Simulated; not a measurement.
# Sn2Ni2Co2, PBE: a self-consistent calculation at fixed positions

Program: an electronic-structure code (development build), plane waves with its own PAW datasets. The cell is strained, with displaced atoms. It was generated, and needn't be a real material.

## Input

Lengths are in Å, energies in eV and positions fractional. Keys for the starting density, mixing and convergence are left out.

```yaml
crystal:
  lattice:
    - [2.092286, 3.636567, 0.000365]
    - [-2.114818, 3.649576, -0.008434]
    - [0.011121, -0.005889, 5.319429]
  atoms:
    - { symbol: Sn, position: [0.32553, 0.32767, 0.251052] }
    - { symbol: Sn, position: [0.703446, 0.620477, 0.744856] }
    - { symbol: Ni, position: [0.323728, 0.321692, 0.740664] }
    - { symbol: Ni, position: [0.68117, 0.672974, 0.24318] }
    - { symbol: Co, position: [0.016767, 0.969949, 0.002628] }
    - { symbol: Co, position: [0.064907, 0.948869, 0.487546] }
kpoints:
  mp_grid: { grid: [5, 5, 4], shift: [0.5, 0.5, 0.0] }
magnetization:
  spin_polarized: false
scf:
  occupations: { method: fermi_dirac }
  lower_state_search: "off"
hamiltonian:
  pseudopotentials: { kind: paw }
  xc: pbe
basis:
  ecutwfc: 420
```

## Result

- Free energy: -33979.7181 eV per cell, -5663.2863 eV per atom (its zero depends on the PAW datasets)
- Energy extrapolated to zero smearing: -33979.6241 eV per cell
- Valence electrons: 98
- k-points at the start of the run: 51
- Spin: not polarised

Electrons near each atom are the smooth valence density's integral over a sphere (radii in Å: Sn 1.40, Ni 1.38, Co 1.39). The spheres may overlap, only waves up to 11 Å⁻¹ are summed, and the values aren't ionic charges.

| Atom | Electrons |
|---|---|
| Sn 1 | 12.66 |
| Sn 2 | 12.64 |
| Ni 3 | 18.04 |
| Ni 4 | 18.04 |
| Co 5 | 16.66 |
| Co 6 | 16.73 |

Long-wave Fourier components of the smooth valence density, as its integral over the cell times exp(-iG·r), in electrons:

| h k l | d, Å | Re | Im |
|---|---|---|---|
| 0 0 1 | 5.319 | -0.66 | -1.47 |
| 0 1 0 | 3.653 | 1.97 | 4.89 |
| 1 1 0 | 3.643 | -0.24 | -0.76 |
| 1 0 0 | 3.634 | 6.51 | -6.10 |
| 0 1 -1 | 3.018 | -11.2 | 2.36 |
| 1 1 -1 | 3.009 | 8.02 | 1.46 |
| 0 1 1 | 3.005 | 12.7 | -3.38 |
| 1 0 1 | 3.004 | 10.3 | 4.65 |
| 1 1 1 | 3.003 | -7.38 | 1.04 |
| 1 0 -1 | 2.997 | -7.90 | 4.84 |
| 0 0 2 | 2.660 | -16.6 | -1.53 |
| 0 1 -2 | 2.155 | 36.8 | 3.95 |
| 1 1 -2 | 2.150 | 39.4 | -2.31 |
| 1 0 2 | 2.149 | 33.8 | -3.44 |

This state isn't known to be the ground state.
